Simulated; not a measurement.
# Cu4Ca2S4, r2SCAN +U: a self-consistent calculation at fixed positions

Program: an electronic-structure code (development build), plane waves with its own PAW datasets. The cell matches entry 4001658 of the Crystallography Open Database, at 1.044 times its volume per atom.

## Input

Lengths are in Å, energies in eV and positions fractional. Keys for the starting density, mixing and convergence are left out.

```yaml
crystal:
  lattice:
    - [3.99654943, 0.0, 0.0]
    - [-1.99827471, 3.46111324, 0.0]
    - [0.0, 0.0, 13.23324463]
  atoms:
    - { symbol: Cu, position: [0.3333, 0.6667, 0.188245] }
    - { symbol: Cu, position: [0.3333, 0.6667, 0.688245] }
    - { symbol: Cu, position: [0.6667, 0.3333, 0.311755] }
    - { symbol: Cu, position: [0.6667, 0.3333, 0.811755] }
    - { symbol: Ca, position: [0.0, 0.0, 0.0] }
    - { symbol: Ca, position: [0.0, 0.0, 0.5] }
    - { symbol: S, position: [0.3333, 0.6667, 0.37315] }
    - { symbol: S, position: [0.3333, 0.6667, 0.87315] }
    - { symbol: S, position: [0.6667, 0.3333, 0.12685] }
    - { symbol: S, position: [0.6667, 0.3333, 0.62685] }
kpoints:
  mp_grid: { grid: [5, 5, 2], shift: [0.0, 0.0, 0.5] }
magnetization:
  spin_polarized: true
scf:
  occupations: { method: fermi_dirac }
hamiltonian:
  pseudopotentials: { kind: paw }
  xc: r2scan
  hubbard: { projectors: atomic, sites: [{ species: Cu, l: d, u_eff: 4.39 }] }
basis:
  ecutwfc: 500
```

## Result

- Free energy: -33801.4996 eV per cell, -3380.1500 eV per atom (its zero depends on the PAW datasets)
- Energy extrapolated to zero smearing: -33801.4996 eV per cell
- Valence electrons: 120
- k-points at the start of the run: 15
- Spin: collinear, with every site's spin moment under 0.01 μB

Electrons near each atom are the smooth valence density's integral over a sphere (radii in Å: Cu 1.40, Ca 1.40, S 1.32). The spheres may overlap, only waves up to 11 Å⁻¹ are summed, and the values aren't ionic charges.

| Atom | Electrons |
|---|---|
| Cu 1 | 18.47 |
| Cu 2 | 18.47 |
| Cu 3 | 18.47 |
| Cu 4 | 18.47 |
| Ca 5 | 8.42 |
| Ca 6 | 8.42 |
| S 7 | 5.47 |
| S 8 | 5.47 |
| S 9 | 5.47 |
| S 10 | 5.47 |

Long-wave Fourier components of the smooth valence density, as its integral over the cell times exp(-iG·r), in electrons:

| h k l | d, Å | Re | Im |
|---|---|---|---|
| 0 0 2 | 6.617 | -34.4 | 0.00 |
| 1 -1 0 | 3.461 | -25.1 | 0.00 |
| 0 1 0 | 3.461 | -25.0 | 0.00 |
| 1 0 0 | 3.461 | -25.0 | 0.00 |
| 0 0 4 | 3.308 | 0.80 | 0.00 |
| 1 -1 2 | 3.067 | 58.8 | 0.00 |
| 1 -1 -2 | 3.067 | 6.21 | 0.00 |
| 0 1 2 | 3.067 | 58.8 | 0.00 |
| 0 1 -2 | 3.067 | 6.17 | 0.00 |
| 1 0 2 | 3.067 | 6.17 | 0.00 |
| 1 0 -2 | 3.067 | 58.8 | 0.00 |
| 1 -1 4 | 2.392 | -33.2 | 0.00 |
| 1 -1 -4 | 2.392 | 56.7 | 0.00 |
| 0 1 4 | 2.392 | -33.2 | 0.00 |

This state isn't known to be the ground state.
